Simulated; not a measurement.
# F6FeMn, r2SCAN: a self-consistent calculation at fixed positions

Program: an electronic-structure code (development build), plane waves with its own PAW datasets. The cell is a known structure type with other elements put in, then strained and with its atoms displaced. It was generated, and needn't be a real material.

## Input

Lengths are in Å, energies in eV and positions fractional. Keys for the starting density, mixing and convergence are left out.

```yaml
crystal:
  lattice:
    - [2.703532, 4.825171, 0.012919]
    - [-2.701714, 4.824121, 0.033331]
    - [-0.018449, -3.193089, 4.732046]
  atoms:
    - { symbol: F, position: [0.346428, 0.166188, 0.253718] }
    - { symbol: F, position: [0.739239, 0.35861, 0.273062] }
    - { symbol: F, position: [0.177016, 0.727439, 0.272719] }
    - { symbol: F, position: [0.630101, 0.826193, 0.736802] }
    - { symbol: F, position: [0.262298, 0.64351, 0.737389] }
    - { symbol: F, position: [0.847399, 0.254509, 0.740878] }
    - { symbol: Fe, position: [0.999803, 0.003642, 0.990849] }
    - { symbol: Mn, position: [0.502796, 0.506785, 0.49697] }
kpoints:
  mp_grid: { grid: [4, 4, 4], shift: [0.5, 0.0, 0.0] }
magnetization:
  spin_polarized: false
scf:
  occupations: { method: fermi_dirac, width: 0.0245 }
  lower_state_search: "off"
hamiltonian:
  pseudopotentials: { kind: paw }
  xc: r2scan
total_charge: 2
basis:
  ecutwfc: 500
```

## Result

- Free energy: -13245.3426 eV per cell, -1655.6678 eV per atom (its zero depends on the PAW datasets)
- Energy extrapolated to zero smearing: -13245.3220 eV per cell
- Valence electrons: 71
- k-points at the start of the run: 32
- Spin: not polarised

Electrons near each atom are the smooth valence density's integral over a sphere (radii in Å: F 0.96, Fe 1.40, Mn 1.40). The spheres may overlap, only waves up to 11 Å⁻¹ are summed, and the values aren't ionic charges.

| Atom | Electrons |
|---|---|
| F 1 | 6.50 |
| F 2 | 6.54 |
| F 3 | 6.55 |
| F 4 | 6.53 |
| F 5 | 6.52 |
| F 6 | 6.53 |
| Fe 7 | 14.58 |
| Mn 8 | 14.78 |

Long-wave Fourier components of the smooth valence density, as its integral over the cell times exp(-iG·r), in electrons:

| h k l | d, Å | Re | Im |
|---|---|---|---|
| 0 0 1 | 4.747 | -2.31 | 0.63 |
| 1 1 -1 | 4.556 | -2.83 | -0.34 |
| 0 1 0 | 4.491 | -1.78 | 0.33 |
| 1 0 0 | 4.475 | -1.32 | -0.88 |
| 1 1 0 | 4.012 | 31.6 | -2.48 |
| 1 0 -1 | 3.936 | 31.1 | -1.39 |
| 0 1 -1 | 3.911 | 32.1 | -2.68 |
| 0 1 1 | 2.857 | 14.1 | 0.04 |
| 1 1 -2 | 2.852 | 13.9 | -3.09 |
| 1 0 1 | 2.839 | 13.7 | 0.61 |
| 2 1 -1 | 2.764 | 6.80 | -3.15 |
| 1 2 -1 | 2.764 | 7.45 | -3.69 |
| 1 -1 0 | 2.703 | 7.23 | 1.92 |
| 1 1 1 | 2.463 | 1.73 | 0.99 |

This state isn't known to be the ground state.
